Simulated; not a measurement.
# Pd2LaAl3, PBEsol +U with spin-orbit coupling: a self-consistent calculation at fixed positions

Program: an electronic-structure code (development build), plane waves with its own PAW datasets. The cell is strained, with displaced atoms. It was generated, and needn't be a real material.

## Input

Lengths are in Å, energies in eV and positions fractional. Keys for the starting density, mixing and convergence are left out.

```yaml
crystal:
  lattice:
    - [5.45328, -0.0324, 0.163962]
    - [-2.754699, 4.85503, -0.058121]
    - [0.125816, 0.021141, 4.223704]
  atoms:
    - { symbol: Pd, position: [0.391179, 0.688095, 0.914297], spin: 1, spin_axis: [0.02977, 0.005, 0.99954] }
    - { symbol: Pd, position: [0.660624, 0.310871, 0.006599], spin: 1, spin_axis: [0.02977, 0.005, 0.99954] }
    - { symbol: La, position: [0.992858, 0.968799, 0.052487] }
    - { symbol: Al, position: [0.468418, 0.951825, 0.552926] }
    - { symbol: Al, position: [0.481517, 0.430902, 0.481991] }
    - { symbol: Al, position: [0.994123, 0.523132, 0.443087] }
kpoints:
  mp_grid: { grid: [4, 4, 4], shift: [0.0, 0.0, 0.0] }
magnetization:
  noncollinear: true
  spin_orbit: true
scf:
  occupations: { method: fermi_dirac }
hamiltonian:
  pseudopotentials: { kind: paw_fr }
  xc: pbesol
  hubbard:
    projectors: all-electron-ortho-atomic
    sites: [{ species: Pd, l: d, u_eff: 1.75 }]
basis:
  ecutwfc: 420
```

## Result

- Free energy: -21559.3967 eV per cell, -3593.2328 eV per atom (its zero depends on the PAW datasets)
- Energy extrapolated to zero smearing: -21559.3449 eV per cell
- Valence electrons: 56
- k-points at the start of the run: 64
- Spin: spinor wavefunctions, with every site's spin moment under 0.01 μB

Electrons near each atom are the smooth valence density's integral over a sphere (radii in Å: Pd 1.40, La 1.40, Al 1.40). The spheres may overlap, only waves up to 11 Å⁻¹ are summed, and the values aren't ionic charges.

| Atom | Electrons |
|---|---|
| Pd 1 | 17.65 |
| Pd 2 | 17.52 |
| La 3 | 8.24 |
| Al 4 | 2.90 |
| Al 5 | 2.35 |
| Al 6 | 2.22 |

Eigenvalues of the Hubbard occupation matrices (spin and orbital together):

- Pd 1 4d: 0.93 0.93 0.93 0.93 0.94 0.94 0.95 0.95 0.95 0.95
- Pd 2 4d: 0.92 0.92 0.93 0.93 0.94 0.94 0.95 0.95 0.95 0.95

Long-wave Fourier components of the smooth valence density, as the integral over the cell of the density times exp(-iG·r), in electrons:

| h k l | d, Å | Re | Im |
|---|---|---|---|
| 0 1 0 | 4.838 | -5.87 | 1.43 |
| 1 -1 0 | 4.771 | -7.86 | 0.45 |
| 1 0 0 | 4.721 | -14.2 | 3.07 |
| 0 0 1 | 4.218 | 28.8 | 4.58 |
| 1 0 1 | 3.239 | -5.28 | -2.36 |
| 1 -1 1 | 3.237 | -12.4 | -3.26 |
| 0 1 1 | 3.196 | -10.0 | -3.90 |
| 0 1 -1 | 3.163 | 2.24 | 2.20 |
| 1 -1 -1 | 3.088 | 1.12 | 2.70 |
| 1 0 -1 | 3.060 | -14.2 | 10.1 |
| 1 -2 0 | 2.790 | 24.5 | -4.28 |
| 1 1 0 | 2.761 | 23.2 | -2.49 |
| 2 -1 0 | 2.723 | 22.6 | -6.99 |
| 0 2 0 | 2.419 | -11.2 | 1.00 |

This state isn't known to be the ground state.
